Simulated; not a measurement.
# Si4Ce2Ag4, PBE +U: a self-consistent calculation at fixed positions

Program: an electronic-structure code (development build), plane waves with its own PAW datasets. The cell matches entry 1509775 of the Crystallography Open Database, at 0.991 times its volume per atom.

## Input

Lengths are in Å, energies in eV and positions fractional. Keys for the starting density, mixing and convergence are left out.

```yaml
crystal:
  lattice:
    - [0.0, 0.0, 10.60649655]
    - [4.23362696, 0.0, 0.0]
    - [0.0, 4.23362696, 0.0]
  atoms:
    - { symbol: Si, position: [0.378, 0.0, 0.0] }
    - { symbol: Si, position: [0.878, 0.5, 0.5] }
    - { symbol: Si, position: [0.122, 0.5, 0.5] }
    - { symbol: Si, position: [0.622, 0.0, 0.0] }
    - { symbol: Ce, position: [0.0, 0.0, 0.0] }
    - { symbol: Ce, position: [0.5, 0.5, 0.5] }
    - { symbol: Ag, position: [0.25, 0.0, 0.5] }
    - { symbol: Ag, position: [0.75, 0.5, 0.0] }
    - { symbol: Ag, position: [0.25, 0.5, 0.0] }
    - { symbol: Ag, position: [0.75, 0.0, 0.5] }
kpoints:
  mp_grid: { grid: [2, 4, 4], shift: [0.5, 0.0, 0.0] }
magnetization:
  spin_polarized: true
scf:
  occupations: { method: fermi_dirac }
hamiltonian:
  pseudopotentials: { kind: paw }
  xc: pbe
  hubbard:
    projectors: all-electron-ortho-atomic
    sites: [{ species: Ce, l: f, u_eff: 2.92 }]
basis:
  ecutwfc: 420
```

## Result

- Free energy: -46059.4398 eV per cell, -4605.9440 eV per atom (its zero depends on the PAW datasets)
- Energy extrapolated to zero smearing: -46059.3973 eV per cell
- Valence electrons: 116
- k-points at the start of the run: 6
- Spin: collinear
- Total spin moment of the cell: about 2.0 μB

Electrons near each atom are the smooth valence density's integral over a sphere (radii in Å: Si 1.40, Ce 1.40, Ag 1.40). The spheres may overlap, only waves up to 11 Å⁻¹ are summed, and the values aren't ionic charges. The spin moments are the program's own, from other spheres that don't overlap.

| Atom | Electrons | Spin moment, μB |
|---|---|---|
| Si 1 | 3.48 | 0.00 |
| Si 2 | 3.48 | 0.00 |
| Si 3 | 3.48 | 0.00 |
| Si 4 | 3.48 | 0.00 |
| Ce 5 | 9.29 | 0.98 |
| Ce 6 | 9.29 | 0.98 |
| Ag 7 | 18.36 | 0.00 |
| Ag 8 | 18.36 | 0.00 |
| Ag 9 | 18.36 | 0.00 |
| Ag 10 | 18.36 | 0.00 |

Long-wave Fourier components of the smooth valence density, as its integral over the cell times exp(-iG·r), in electrons:

| h k l | d, Å | Re | Im |
|---|---|---|---|
| 2 0 0 | 5.303 | -48.3 | 0.00 |
| 1 0 1 | 3.932 | 7.63 | 0.00 |
| 1 0 -1 | 3.932 | 7.63 | 0.00 |
| 1 1 0 | 3.932 | 7.63 | 0.00 |
| 1 -1 0 | 3.932 | 7.63 | 0.00 |
| 0 1 1 | 2.994 | -37.2 | 0.00 |
| 0 1 -1 | 2.994 | -37.2 | 0.00 |
| 3 0 1 | 2.714 | 9.57 | 0.00 |
| 3 0 -1 | 2.714 | 9.57 | 0.00 |
| 3 1 0 | 2.714 | 9.57 | 0.00 |
| 3 -1 0 | 2.714 | 9.57 | 0.00 |
| 4 0 0 | 2.652 | 49.8 | 0.00 |
| 2 1 1 | 2.607 | 51.9 | 0.00 |
| 2 1 -1 | 2.607 | 51.9 | 0.00 |

This state isn't known to be the ground state. An open f shell has many self-consistent states, and a run often ends in a higher one.
